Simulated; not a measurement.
# LaAu3B, r2SCAN: a self-consistent calculation at fixed positions

Program: an electronic-structure code (development build), plane waves with its own PAW datasets. The cell is a known structure type with other elements put in, then strained and with its atoms displaced. It was generated, and needn't be a real material.

## Input

Lengths are in Å, energies in eV and positions fractional. Keys for the starting density, mixing and convergence are left out.

```yaml
crystal:
  lattice:
    - [4.328821, 0.009946, -0.104881]
    - [0.009946, 4.363332, -0.03719]
    - [-0.104881, -0.03719, 4.368324]
  atoms:
    - { symbol: La, position: [0.004516, 0.007819, 0.994348] }
    - { symbol: Au, position: [0.020799, 0.490499, 0.526452] }
    - { symbol: Au, position: [0.506223, 0.993463, 0.487729] }
    - { symbol: Au, position: [0.52228, 0.509142, 0.017012] }
    - { symbol: B, position: [0.502708, 0.49786, 0.53357] }
kpoints:
  mp_grid: { grid: [4, 4, 4], shift: [0.0, 0.5, 0.5] }
magnetization:
  spin_polarized: false
scf:
  occupations: { method: fermi_dirac }
  lower_state_search: "off"
hamiltonian:
  pseudopotentials: { kind: paw }
  xc: r2scan
basis:
  ecutwfc: 500
```

## Result

- Free energy: -45912.3102 eV per cell, -9182.4620 eV per atom (its zero depends on the PAW datasets)
- Energy extrapolated to zero smearing: -45912.2774 eV per cell
- Valence electrons: 71
- k-points at the start of the run: 32
- Spin: not polarised

Electrons near each atom are the smooth valence density's integral over a sphere (radii in Å: La 1.40, Au 1.40, B 1.15). The spheres may overlap, only waves up to 11 Å⁻¹ are summed, and the values aren't ionic charges.

| Atom | Electrons |
|---|---|
| La 1 | 8.33 |
| Au 2 | 18.22 |
| Au 3 | 18.20 |
| Au 4 | 18.21 |
| B 5 | 3.25 |

Long-wave Fourier components of the smooth valence density, as its integral over the cell times exp(-iG·r), in electrons:

| h k l | d, Å | Re | Im |
|---|---|---|---|
| 0 0 1 | 4.364 | -10.3 | 0.41 |
| 0 1 0 | 4.363 | -10.5 | 0.22 |
| 1 0 0 | 4.325 | -10.5 | 0.58 |
| 1 0 -1 | 3.149 | -6.59 | -1.41 |
| 0 1 -1 | 3.112 | -6.79 | 2.55 |
| 1 1 0 | 3.078 | -6.67 | -1.85 |
| 1 -1 0 | 3.066 | -6.24 | 2.30 |
| 0 1 1 | 3.060 | -6.29 | -1.08 |
| 1 0 1 | 3.001 | -5.61 | 6.50 |
| 1 1 -1 | 2.572 | 31.8 | -1.28 |
| 1 -1 -1 | 2.535 | 31.3 | -1.81 |
| 1 -1 1 | 2.483 | 29.9 | -4.83 |
| 1 1 1 | 2.462 | 29.6 | -4.25 |
| 0 0 2 | 2.182 | 26.0 | -3.24 |

This state isn't known to be the ground state.
